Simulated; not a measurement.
# Fe3Cu2Nd, PBE: a self-consistent calculation at fixed positions

Program: an electronic-structure code (development build), plane waves with its own PAW datasets. The cell is a known structure type with other elements put in, then strained and with its atoms displaced. It was generated, and needn't be a real material.

## Input

Lengths are in Å, energies in eV and positions fractional. Keys for the starting density, mixing and convergence are left out.

```yaml
crystal:
  lattice:
    - [2.518909, 4.361463, 0.005223]
    - [-2.521378, 4.362888, 0.008489]
    - [-0.002607, 0.00632, 4.022806]
  atoms:
    - { symbol: Fe, position: [0.498579, 0.498059, 0.499064] }
    - { symbol: Fe, position: [0.507835, 0.001661, 0.492549] }
    - { symbol: Fe, position: [0.995963, 0.503897, 0.500075] }
    - { symbol: Cu, position: [0.322114, 0.341443, 0.99461] }
    - { symbol: Cu, position: [0.659741, 0.673871, 0.991683] }
    - { symbol: Nd, position: [0.995732, 0.004882, 6.0e-05] }
kpoints:
  mp_grid: { grid: [4, 4, 5], shift: [0.0, 0.0, 0.0] }
magnetization:
  spin_polarized: false
scf:
  occupations: { method: fermi_dirac }
  lower_state_search: "off"
hamiltonian:
  pseudopotentials: { kind: paw }
  xc: pbe
basis:
  ecutwfc: 420
```

## Result

- Free energy: -34020.3407 eV per cell, -5670.0568 eV per atom (its zero depends on the PAW datasets)
- Energy extrapolated to zero smearing: -34019.9782 eV per cell
- Valence electrons: 100
- k-points at the start of the run: 42
- Spin: not polarised

Electrons near each atom are the smooth valence density's integral over a sphere (radii in Å: Fe 1.40, Cu 1.40, Nd 1.40). The spheres may overlap, only waves up to 11 Å⁻¹ are summed, and the values aren't ionic charges.

| Atom | Electrons |
|---|---|
| Fe 1 | 15.87 |
| Fe 2 | 15.87 |
| Fe 3 | 15.87 |
| Cu 4 | 18.92 |
| Cu 5 | 18.91 |
| Nd 6 | 11.59 |

Long-wave Fourier components of the smooth valence density, as its integral over the cell times exp(-iG·r), in electrons:

| h k l | d, Å | Re | Im |
|---|---|---|---|
| 0 1 0 | 4.365 | -20.7 | 0.54 |
| 1 0 0 | 4.363 | -20.2 | 0.22 |
| 1 1 0 | 4.362 | -20.9 | 0.90 |
| 0 0 1 | 4.023 | 1.87 | 0.71 |
| 0 1 1 | 2.962 | 2.98 | -0.62 |
| 1 1 1 | 2.962 | 3.27 | -1.23 |
| 1 0 1 | 2.958 | 3.45 | -1.41 |
| 1 0 -1 | 2.957 | 3.79 | -1.37 |
| 0 1 -1 | 2.954 | 3.49 | 1.56 |
| 1 1 -1 | 2.953 | 2.71 | -0.88 |
| 1 -1 0 | 2.520 | 21.2 | 2.92 |
| 1 2 0 | 2.519 | 21.3 | -1.09 |
| 2 1 0 | 2.518 | 21.2 | 0.18 |
| 0 2 0 | 2.183 | 19.0 | 0.51 |

This state isn't known to be the ground state.
